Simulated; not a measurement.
# SnB2O6Cd, r2SCAN: a self-consistent calculation at fixed positions

Program: an electronic-structure code (development build), plane waves with its own PAW datasets. The cell is a known structure type with other elements put in, at an estimated volume, with no exact symmetry. It was generated, and needn't be a real material.

## Input

Lengths are in Å, energies in eV and positions fractional. Keys for the starting density, mixing and convergence are left out.

```yaml
crystal:
  lattice:
    - [2.35065675, 4.08582206, -0.02571924]
    - [-2.30757045, 4.06094612, -0.02832999]
    - [-2.31917211, 1.31236013, 4.86571168]
  atoms:
    - { symbol: Sn, position: [0.499018, 0.997285, 0.498939] }
    - { symbol: B, position: [0.267499, 0.458267, 0.814279] }
    - { symbol: B, position: [0.727873, 0.540447, 0.190524] }
    - { symbol: O, position: [0.527001, 0.236105, 0.737614] }
    - { symbol: O, position: [0.230412, 0.781143, 0.736781] }
    - { symbol: O, position: [0.974853, 0.495982, 0.735079] }
    - { symbol: O, position: [0.478825, 0.76, 0.266123] }
    - { symbol: O, position: [0.759445, 0.212448, 0.264186] }
    - { symbol: O, position: [0.025258, 0.497144, 0.263732] }
    - { symbol: Cd, position: [0.00438, 0.00276, 0.002806] }
kpoints:
  mp_grid: { grid: [5, 5, 4], shift: [0.5, 0.5, 0.5] }
magnetization:
  spin_polarized: false
scf:
  occupations: { method: fermi_dirac }
  lower_state_search: "off"
hamiltonian:
  pseudopotentials: { kind: paw }
  xc: r2scan
basis:
  ecutwfc: 500
```

## Result

- Free energy: -18032.9590 eV per cell, -1803.2959 eV per atom (its zero depends on the PAW datasets)
- Energy extrapolated to zero smearing: -18032.9590 eV per cell
- Valence electrons: 76
- k-points at the start of the run: 50
- Spin: not polarised

Electrons near each atom are the smooth valence density's integral over a sphere (radii in Å: Sn 1.40, B 1.15, O 0.95, Cd 1.40). The spheres may overlap, only waves up to 11 Å⁻¹ are summed, and the values aren't ionic charges.

| Atom | Electrons |
|---|---|
| Sn 1 | 12.47 |
| B 2 | 5.93 |
| B 3 | 5.90 |
| O 4 | 5.98 |
| O 5 | 6.02 |
| O 6 | 6.00 |
| O 7 | 6.03 |
| O 8 | 6.00 |
| O 9 | 5.99 |
| Cd 10 | 19.26 |

Long-wave Fourier components of the smooth valence density, as its integral over the cell times exp(-iG·r), in electrons:

| h k l | d, Å | Re | Im |
|---|---|---|---|
| 0 0 1 | 4.876 | 4.60 | -0.36 |
| 1 1 0 | 3.937 | 6.40 | -0.60 |
| 1 0 0 | 3.909 | 6.53 | -0.28 |
| 0 1 1 | 3.873 | 6.47 | -0.90 |
| 1 0 -1 | 3.560 | 14.3 | -0.60 |
| 1 1 1 | 3.538 | 14.0 | -0.41 |
| 0 1 0 | 3.538 | 14.0 | -0.28 |
| 1 1 -1 | 2.739 | 27.9 | -0.22 |
| 1 0 1 | 2.710 | 27.4 | -0.22 |
| 0 1 2 | 2.696 | 27.4 | -0.24 |
| 0 0 2 | 2.438 | -6.03 | -0.11 |
| 1 0 -2 | 2.380 | 4.18 | 0.22 |
| 0 1 -1 | 2.375 | 4.30 | -0.07 |
| 1 1 2 | 2.361 | 4.29 | -1.28 |

This state isn't known to be the ground state.
